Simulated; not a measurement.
# CaF6Ti, r2SCAN: a self-consistent calculation at fixed positions

Program: an electronic-structure code (development build), plane waves with its own PAW datasets. The cell matches entry 1533036 of the Crystallography Open Database, at 0.970 times its volume per atom.

## Input

Lengths are in Å, energies in eV and positions fractional. Keys for the starting density, mixing and convergence are left out.

```yaml
crystal:
  lattice:
    - [2.85586904, 1.6488326, 4.66361286]
    - [-2.85586904, 1.6488326, 4.66361286]
    - [0.0, -3.29767509, 4.66361286]
  atoms:
    - { symbol: Ca, position: [0.5, 0.5, 0.5] }
    - { symbol: F, position: [0.234, 0.724, 0.234] }
    - { symbol: F, position: [0.234, 0.234, 0.724] }
    - { symbol: F, position: [0.724, 0.234, 0.234] }
    - { symbol: F, position: [0.766, 0.276, 0.766] }
    - { symbol: F, position: [0.276, 0.766, 0.766] }
    - { symbol: F, position: [0.766, 0.766, 0.276] }
    - { symbol: Ti, position: [0.0, 0.0, 0.0] }
kpoints:
  mp_grid: { grid: [4, 4, 4], shift: [0.0, 0.0, 0.0] }
magnetization:
  spin_polarized: true
scf:
  occupations: { method: fermi_dirac }
hamiltonian:
  pseudopotentials: { kind: paw }
  xc: r2scan
basis:
  ecutwfc: 500
```

## Result

- Free energy: -9197.4474 eV per cell, -1149.6809 eV per atom (its zero depends on the PAW datasets)
- Energy extrapolated to zero smearing: -9197.4474 eV per cell
- Valence electrons: 64
- k-points at the start of the run: 13
- Spin: collinear, with every site's spin moment under 0.01 μB

Electrons near each atom are the smooth valence density's integral over a sphere (radii in Å: Ca 1.40, F 0.96, Ti 1.40). The spheres may overlap, only waves up to 11 Å⁻¹ are summed, and the values aren't ionic charges.

| Atom | Electrons |
|---|---|
| Ca 1 | 8.78 |
| F 2 | 6.76 |
| F 3 | 6.76 |
| F 4 | 6.76 |
| F 5 | 6.76 |
| F 6 | 6.76 |
| F 7 | 6.76 |
| Ti 8 | 11.93 |

Long-wave Fourier components of the smooth valence density, as the integral over the cell of the density times exp(-iG·r), in electrons:

| h k l | d, Å | Re | Im |
|---|---|---|---|
| 0 1 0 | 4.664 | 2.08 | 0.00 |
| 1 0 0 | 4.664 | 2.08 | 0.00 |
| 0 0 1 | 4.664 | 2.08 | 0.00 |
| 1 1 1 | 4.664 | 15.5 | 0.00 |
| 0 1 1 | 4.039 | 27.1 | 0.00 |
| 1 1 0 | 4.039 | 27.1 | 0.00 |
| 1 0 1 | 4.039 | 27.1 | 0.00 |
| 1 -1 0 | 2.856 | 1.43 | 0.00 |
| 0 1 -1 | 2.856 | 1.43 | 0.00 |
| 1 0 -1 | 2.856 | 1.43 | 0.00 |
| 1 2 1 | 2.856 | 2.29 | 0.00 |
| 2 1 1 | 2.856 | 2.29 | 0.00 |
| 1 1 2 | 2.856 | 2.29 | 0.00 |
| 1 -1 -1 | 2.436 | -2.30 | 0.00 |

This state isn't known to be the ground state.
